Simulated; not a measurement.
# Bi2Co6, r2SCAN: a self-consistent calculation at fixed positions

Program: an electronic-structure code (development build), plane waves with its own PAW datasets. The cell is a crystal's, with a point defect. It was generated, and needn't be a real material.

## Input

Lengths are in Å, energies in eV and positions fractional. Keys for the starting density, mixing and convergence are left out.

```yaml
crystal:
  lattice:
    - [4.741234, 0.005204, 0.00248]
    - [0.005204, 4.747192, -0.00504]
    - [0.00248, -0.00504, 4.798872]
  atoms:
    - { symbol: Bi, position: [0.994654, 0.985316, 0.99619] }
    - { symbol: Co, position: [0.483724, 0.498454, 0.507433] }
    - { symbol: Co, position: [0.199949, 0.99268, 0.5204] }
    - { symbol: Co, position: [0.492108, 0.769301, 0.035614] }
    - { symbol: Bi, position: [0.736872, 0.997901, 0.444679] }
    - { symbol: Co, position: [0.499209, 0.258453, 0.00551] }
    - { symbol: Co, position: [0.011109, 0.504419, 0.749774] }
    - { symbol: Co, position: [0.983613, 0.478796, 0.277163] }
kpoints:
  mp_grid: { grid: [4, 4, 4], shift: [0.5, 0.5, 0.0] }
magnetization:
  spin_polarized: false
scf:
  occupations: { method: fermi_dirac }
  lower_state_search: "off"
hamiltonian:
  pseudopotentials: { kind: paw }
  xc: r2scan
basis:
  ecutwfc: 500
```

## Result

- Free energy: -55600.5630 eV per cell, -6950.0704 eV per atom (its zero depends on the PAW datasets)
- Energy extrapolated to zero smearing: -55600.2586 eV per cell
- Valence electrons: 132
- k-points at the start of the run: 32
- Spin: not polarised

Electrons near each atom are the smooth valence density's integral over a sphere (radii in Å: Bi 1.40, Co 1.39). The spheres may overlap, only waves up to 11 Å⁻¹ are summed, and the values aren't ionic charges.

| Atom | Electrons |
|---|---|
| Bi 1 | 13.46 |
| Co 2 | 16.70 |
| Co 3 | 17.19 |
| Co 4 | 16.92 |
| Bi 5 | 13.51 |
| Co 6 | 16.77 |
| Co 7 | 16.78 |
| Co 8 | 16.82 |

Long-wave Fourier components of the smooth valence density, as its integral over the cell times exp(-iG·r), in electrons:

| h k l | d, Å | Re | Im |
|---|---|---|---|
| 0 0 1 | 4.799 | -2.16 | -4.59 |
| 0 1 0 | 4.747 | -6.35 | 0.08 |
| 1 0 0 | 4.741 | -0.03 | -4.53 |
| 0 1 -1 | 3.378 | 3.39 | 2.49 |
| 1 0 1 | 3.374 | -3.19 | 9.14 |
| 0 1 1 | 3.371 | 4.00 | -2.21 |
| 1 0 -1 | 3.371 | -16.9 | 1.04 |
| 1 1 0 | 3.358 | -0.65 | -2.96 |
| 1 -1 0 | 3.351 | -3.12 | -2.59 |
| 1 1 -1 | 2.752 | -4.32 | 3.64 |
| 1 1 1 | 2.751 | -9.22 | 6.12 |
| 1 -1 1 | 2.750 | -0.87 | 4.43 |
| 1 -1 -1 | 2.745 | -12.8 | 1.27 |
| 0 0 2 | 2.399 | 31.8 | -1.66 |

This state isn't known to be the ground state.
